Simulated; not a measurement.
# SrTiO3, a composed functional: a self-consistent calculation at fixed positions

Program: an electronic-structure code (development build), plane waves with its own PAW datasets. The cell is a known structure type with other elements put in, then strained and with its atoms displaced. It was generated, and needn't be a real material.

## Input

Lengths are in Å, energies in eV and positions fractional. Keys for the starting density, mixing and convergence are left out.

```yaml
crystal:
  lattice:
    - [3.992158, -0.060694, -0.004615]
    - [-0.060694, 4.060775, 0.056728]
    - [-0.004615, 0.056728, 3.996167]
  atoms:
    - { symbol: Sr, position: [0.956895, 0.989057, 0.020347] }
    - { symbol: Ti, position: [0.491739, 0.503442, 0.461131], spin: 1.0 }
    - { symbol: O, position: [0.545061, 0.464549, 0.986304] }
    - { symbol: O, position: [0.029103, 0.474451, 0.485103] }
    - { symbol: O, position: [0.533788, 0.024945, 0.462966] }
kpoints:
  mp_grid: { grid: [3, 3, 3], shift: [0, 0, 0] }
magnetization:
  spin_polarized: true
scf:
  occupations: { method: fermi_dirac }
hamiltonian:
  pseudopotentials: { kind: paw }
  xc:
    exchange: pbe
    correlation: pbe
    exx: { coeff: 0.177, omega: 0.245 }
basis:
  ecutwfc: 420
```

## Result

The hybrid ran on the mesh above. Its free energy and density were then corrected to a 5×5×5 mesh, by adding the change that a PBE run showed between the two meshes.

- Free energy: -7755.0078 eV per cell, -1551.0016 eV per atom (its zero depends on the PAW datasets)
- Valence electrons: 40
- k-points at the start of the run: 14
- Spin: collinear, with every site's spin moment under 0.01 μB

Electrons near each atom are the smooth valence density's integral over a sphere (radii in Å: Sr 1.40, Ti 1.40, O 0.95). The spheres may overlap, only waves up to 11 Å⁻¹ are summed, and the values aren't ionic charges.

| Atom | Electrons |
|---|---|
| Sr 1 | 8.04 |
| Ti 2 | 11.70 |
| O 3 | 5.73 |
| O 4 | 5.73 |
| O 5 | 5.72 |

Long-wave Fourier components of the smooth valence density, as its integral over the cell times exp(-iG·r), in electrons:

| h k l | d, Å | Re | Im |
|---|---|---|---|
| 0 1 0 | 4.058 | -7.52 | -2.23 |
| 0 0 1 | 3.995 | -7.27 | -4.12 |
| 1 0 0 | 3.991 | -7.62 | 2.81 |
| 1 -1 0 | 2.889 | 6.48 | 1.02 |
| 0 1 1 | 2.888 | 6.74 | 0.70 |
| 1 0 -1 | 2.826 | 6.27 | 1.30 |
| 1 0 1 | 2.821 | 6.46 | 3.98 |
| 0 1 -1 | 2.808 | 6.67 | 0.41 |
| 1 1 0 | 2.804 | 6.68 | 3.07 |
| 1 -1 -1 | 2.365 | 7.55 | -2.70 |
| 1 -1 1 | 2.318 | 8.30 | -3.31 |
| 1 1 1 | 2.315 | 8.59 | -1.06 |
| 1 1 -1 | 2.275 | 7.38 | -0.44 |
| 0 2 0 | 2.029 | 15.9 | 1.46 |

This state isn't known to be the ground state.
